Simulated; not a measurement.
# F8Na2Au2, a composed functional: a self-consistent calculation at fixed positions

Program: an electronic-structure code (development build), plane waves with its own PAW datasets. The cell is strained, with displaced atoms. It was generated, and needn't be a real material.

## Input

Lengths are in Å, energies in eV and positions fractional. Keys for the starting density, mixing and convergence are left out.

```yaml
crystal:
  lattice:
    - [0.014276, 5.612876, -0.015585]
    - [5.622619, 0.014276, 0.001425]
    - [2.817122, 2.828069, -5.199681]
  atoms:
    - { symbol: F, position: [0.848309, 0.307017, 0.716724] }
    - { symbol: F, position: [0.301983, 0.4715, 0.748499] }
    - { symbol: F, position: [0.476884, 0.958835, 0.715689] }
    - { symbol: F, position: [0.969962, 0.826488, 0.730153] }
    - { symbol: F, position: [0.68762, 0.546119, 0.272161] }
    - { symbol: F, position: [0.191217, 0.679905, 0.294567] }
    - { symbol: F, position: [0.043109, 0.194816, 0.27329] }
    - { symbol: F, position: [0.535895, 0.02859, 0.269943] }
    - { symbol: Na, position: [0.233234, 0.242475, 0.513584] }
    - { symbol: Na, position: [0.751802, 0.733116, 0.501731] }
    - { symbol: Au, position: [0.524462, 0.99351, 0.00605] }
    - { symbol: Au, position: [0.993584, 0.519454, 0.991774] }
kpoints:
  mp_grid: { grid: [4, 4, 4], shift: [0.0, 0.0, 0.5] }
magnetization:
  spin_polarized: false
scf:
  occupations: { method: fermi_dirac, width: 0.0347 }
  lower_state_search: "off"
hamiltonian:
  pseudopotentials: { kind: paw }
  xc: { exchange: r2scan, correlation: pbesol }
basis:
  ecutwfc: 500
```

## Result

- Free energy: -35824.9769 eV per cell, -2985.4147 eV per atom (its zero depends on the PAW datasets)
- Energy extrapolated to zero smearing: -35824.9769 eV per cell
- Valence electrons: 112
- k-points at the start of the run: 32
- Spin: not polarised

Electrons near each atom are the smooth valence density's integral over a sphere (radii in Å: F 0.96, Na 1.40, Au 1.40). The spheres may overlap, only waves up to 11 Å⁻¹ are summed, and the values aren't ionic charges.

| Atom | Electrons |
|---|---|
| F 1 | 6.71 |
| F 2 | 6.76 |
| F 3 | 6.68 |
| F 4 | 6.76 |
| F 5 | 6.74 |
| F 6 | 6.69 |
| F 7 | 6.69 |
| F 8 | 6.77 |
| Na 9 | 8.42 |
| Na 10 | 8.32 |
| Au 11 | 17.90 |
| Au 12 | 18.14 |

Long-wave Fourier components of the smooth valence density, as the integral over the cell of the density times exp(-iG·r), in electrons:

| h k l | d, Å | Re | Im |
|---|---|---|---|
| 0 0 1 | 5.192 | 7.44 | 1.05 |
| 1 0 1 | 4.949 | -0.21 | 6.09 |
| 0 1 0 | 4.946 | -0.13 | 3.07 |
| 0 1 1 | 4.943 | 0.45 | 1.37 |
| 1 0 0 | 4.926 | 2.51 | 2.06 |
| 1 1 1 | 3.982 | -23.4 | 5.53 |
| 1 -1 0 | 3.962 | -22.8 | 3.81 |
| 1 1 2 | 3.166 | -38.2 | 3.88 |
| 1 -1 1 | 3.156 | -35.5 | 0.67 |
| 1 1 0 | 3.155 | -37.2 | -0.22 |
| 1 -1 -1 | 3.143 | -32.3 | 0.53 |
| 1 0 2 | 2.954 | 2.03 | 5.14 |
| 0 1 -1 | 2.949 | -0.59 | 1.61 |
| 0 1 2 | 2.947 | -3.10 | -3.06 |

This state isn't known to be the ground state.
